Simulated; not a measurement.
# Br16Be8, a composed functional: a self-consistent calculation at fixed positions

Program: an electronic-structure code (development build), plane waves with its own PAW datasets. The cell is disordered. It was generated, and needn't be a real material.

## Input

Lengths are in Å, energies in eV and positions fractional. Keys for the starting density, mixing and convergence are left out.

```yaml
crystal:
  lattice:
    - [9.061869, 0.122689, 0.236223]
    - [0.676524, 9.644756, 0.487231]
    - [0.512719, 1.193797, 8.021141]
  atoms:
    - { symbol: Br, position: [0.146792, 0.115764, 0.633861] }
    - { symbol: Br, position: [0.695874, 0.60429, 0.222121] }
    - { symbol: Br, position: [0.443146, 0.545172, 0.018367] }
    - { symbol: Br, position: [0.196855, 0.861836, 0.425076] }
    - { symbol: Br, position: [0.011391, 0.433943, 0.511943] }
    - { symbol: Br, position: [0.328351, 0.000662, 0.058807] }
    - { symbol: Br, position: [0.586624, 0.852088, 0.839109] }
    - { symbol: Br, position: [0.778383, 0.569839, 0.768658] }
    - { symbol: Br, position: [0.767759, 0.084306, 0.470611] }
    - { symbol: Br, position: [0.098001, 0.619917, 0.150787] }
    - { symbol: Br, position: [0.255682, 0.799425, 0.814159] }
    - { symbol: Br, position: [0.876657, 0.771112, 0.40808] }
    - { symbol: Br, position: [0.502084, 0.695251, 0.546816] }
    - { symbol: Br, position: [0.665801, 0.97501, 0.155227] }
    - { symbol: Br, position: [0.927849, 0.861643, 0.746151] }
    - { symbol: Br, position: [0.631449, 0.375572, 0.55872] }
    - { symbol: Be, position: [0.111803, 0.524378, 0.817218] }
    - { symbol: Be, position: [0.986506, 0.178861, 0.191997] }
    - { symbol: Be, position: [0.496727, 0.253728, 0.901777] }
    - { symbol: Be, position: [0.786793, 0.140259, 0.820109] }
    - { symbol: Be, position: [0.4537, 0.021011, 0.467021] }
    - { symbol: Be, position: [0.23341, 0.322495, 0.087029] }
    - { symbol: Be, position: [0.71977, 0.339415, 0.076222] }
    - { symbol: Be, position: [0.008583, 0.930942, 0.06418] }
kpoints:
  mp_grid: { grid: [2, 2, 3], shift: [0.0, 0.5, 0.0] }
magnetization:
  spin_polarized: false
scf:
  occupations: { method: fermi_dirac, width: 0.021 }
  lower_state_search: "off"
hamiltonian:
  pseudopotentials: { kind: paw }
  xc: { exchange: r2scan, correlation: pbe }
basis:
  ecutwfc: 500
```

## Result

- Free energy: -45404.2833 eV per cell, -1891.8451 eV per atom (its zero depends on the PAW datasets)
- Energy extrapolated to zero smearing: -45404.2686 eV per cell
- Valence electrons: 128
- k-points at the start of the run: 6
- Spin: not polarised

Electrons near each atom are the smooth valence density's integral over a sphere (radii in Å: Br 1.40, Be 1.31). The spheres may overlap, only waves up to 11 Å⁻¹ are summed, and the values aren't ionic charges.

| Atom | Electrons |
|---|---|
| Br 1 | 5.92 |
| Br 2 | 5.88 |
| Br 3 | 5.91 |
| Br 4 | 5.94 |
| Br 5 | 5.89 |
| Br 6 | 5.93 |
| Br 7 | 5.90 |
| Br 8 | 5.93 |
| Br 9 | 5.97 |
| Br 10 | 5.95 |
| Br 11 | 5.91 |
| Br 12 | 5.88 |
| Br 13 | 5.89 |
| Br 14 | 5.97 |
| Br 15 | 5.92 |
| Br 16 | 5.91 |
| Be 17 | 0.77 |
| Be 18 | 0.99 |
| Be 19 | 0.91 |
| Be 20 | 0.80 |
| Be 21 | 0.70 |
| Be 22 | 0.99 |
| Be 23 | 0.89 |
| Be 24 | 0.83 |

Long-wave Fourier components of the smooth valence density, as its integral over the cell times exp(-iG·r), in electrons:

| h k l | d, Å | Re | Im |
|---|---|---|---|
| 0 1 0 | 9.462 | 5.13 | 26.2 |
| 1 0 0 | 9.007 | 0.51 | 10.0 |
| 0 0 1 | 7.938 | -6.78 | 5.59 |
| 0 1 1 | 6.763 | -1.47 | 5.73 |
| 1 1 0 | 6.758 | 2.70 | -7.94 |
| 1 -1 0 | 6.313 | 0.08 | -5.49 |
| 1 0 1 | 6.192 | -10.7 | -9.48 |
| 1 0 -1 | 5.744 | -13.3 | -8.25 |
| 1 1 1 | 5.728 | 3.98 | 8.74 |
| 0 1 -1 | 5.572 | 0.76 | 2.55 |
| 1 -1 -1 | 5.136 | -3.42 | -1.87 |
| 1 -1 1 | 4.766 | -0.02 | 6.68 |
| 0 2 0 | 4.731 | 8.87 | 0.41 |
| 1 1 -1 | 4.711 | -13.4 | -0.45 |

This state isn't known to be the ground state.
